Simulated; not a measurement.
# Gd2O2, r2SCAN: a self-consistent calculation at fixed positions

Program: an electronic-structure code (development build), plane waves with its own PAW datasets. The cell matches entry 1539084 of the Crystallography Open Database, at 1.036 times its volume per atom.

## Input

Lengths are in Å, energies in eV and positions fractional. Keys for the starting density, mixing and convergence are left out.

```yaml
crystal:
  lattice:
    - [0.0, 5.463852, 5.463852]
    - [2.731926, 0.0, 2.731926]
    - [2.731926, 2.731926, 0.0]
  atoms:
    - { symbol: Gd, position: [0.0, 0.0, 0.0], spin: 7.0 }
    - { symbol: Gd, position: [0.5, 0.0, 0.0], spin: 7.0 }
    - { symbol: O, position: [0.125, 0.25, 0.25], spin: 0.0 }
    - { symbol: O, position: [0.625, 0.25, 0.25], spin: 0.0 }
kpoints:
  mp_grid: { grid: [3, 6, 6], shift: [0.0, 0.0, 0.0] }
magnetization:
  spin_polarized: true
  magnetic_field: -116.96
scf:
  occupations: { method: gaussian, width: 0.0841 }
hamiltonian:
  pseudopotentials: { kind: paw }
  xc: r2scan
basis:
  ecutwfc: 500
```

## Result

- Free energy: -19836.0231 eV per cell, -4959.0058 eV per atom (its zero depends on the PAW datasets)
- Energy extrapolated to zero smearing: -19836.0198 eV per cell
- Valence electrons: 48
- k-points at the start of the run: 56 (the crystal's symmetry wasn't imposed)
- Spin: collinear
- Total spin moment of the cell: about -15.9 μB

Electrons near each atom are the smooth valence density's integral over a sphere (radii in Å: Gd 1.40, O 0.95). The spheres may overlap, only waves up to 11 Å⁻¹ are summed, and the values aren't ionic charges. The spin moments are the program's own, from other spheres that don't overlap.

| Atom | Electrons | Spin moment, μB |
|---|---|---|
| Gd 1 | 15.66 | -7.04 |
| Gd 2 | 15.66 | -7.04 |
| O 3 | 5.69 | -0.04 |
| O 4 | 5.69 | -0.04 |

Long-wave Fourier components of the smooth valence density, as its integral over the cell times exp(-iG·r), in electrons:

| h k l | d, Å | Re | Im |
|---|---|---|---|
| 0 0 1 | 3.155 | 21.7 | -9.28 |
| 0 1 0 | 3.155 | 21.7 | -9.28 |
| 2 0 0 | 3.155 | 21.7 | -9.28 |
| 2 1 1 | 3.155 | 21.7 | 9.28 |
| 0 1 1 | 2.732 | 10.4 | 0.00 |
| 2 0 1 | 2.732 | 10.4 | 0.00 |
| 2 1 0 | 2.732 | 10.4 | 0.00 |
| 0 1 -1 | 1.932 | 18.1 | 0.00 |
| 2 0 -1 | 1.932 | 18.1 | 0.00 |
| 2 1 2 | 1.932 | 18.1 | 0.00 |
| 2 2 1 | 1.932 | 18.1 | 0.00 |
| 2 -1 0 | 1.932 | 18.1 | 0.00 |
| 4 1 1 | 1.932 | 18.1 | 0.00 |
| 0 1 2 | 1.647 | 9.03 | 4.25 |

This state isn't known to be the ground state.
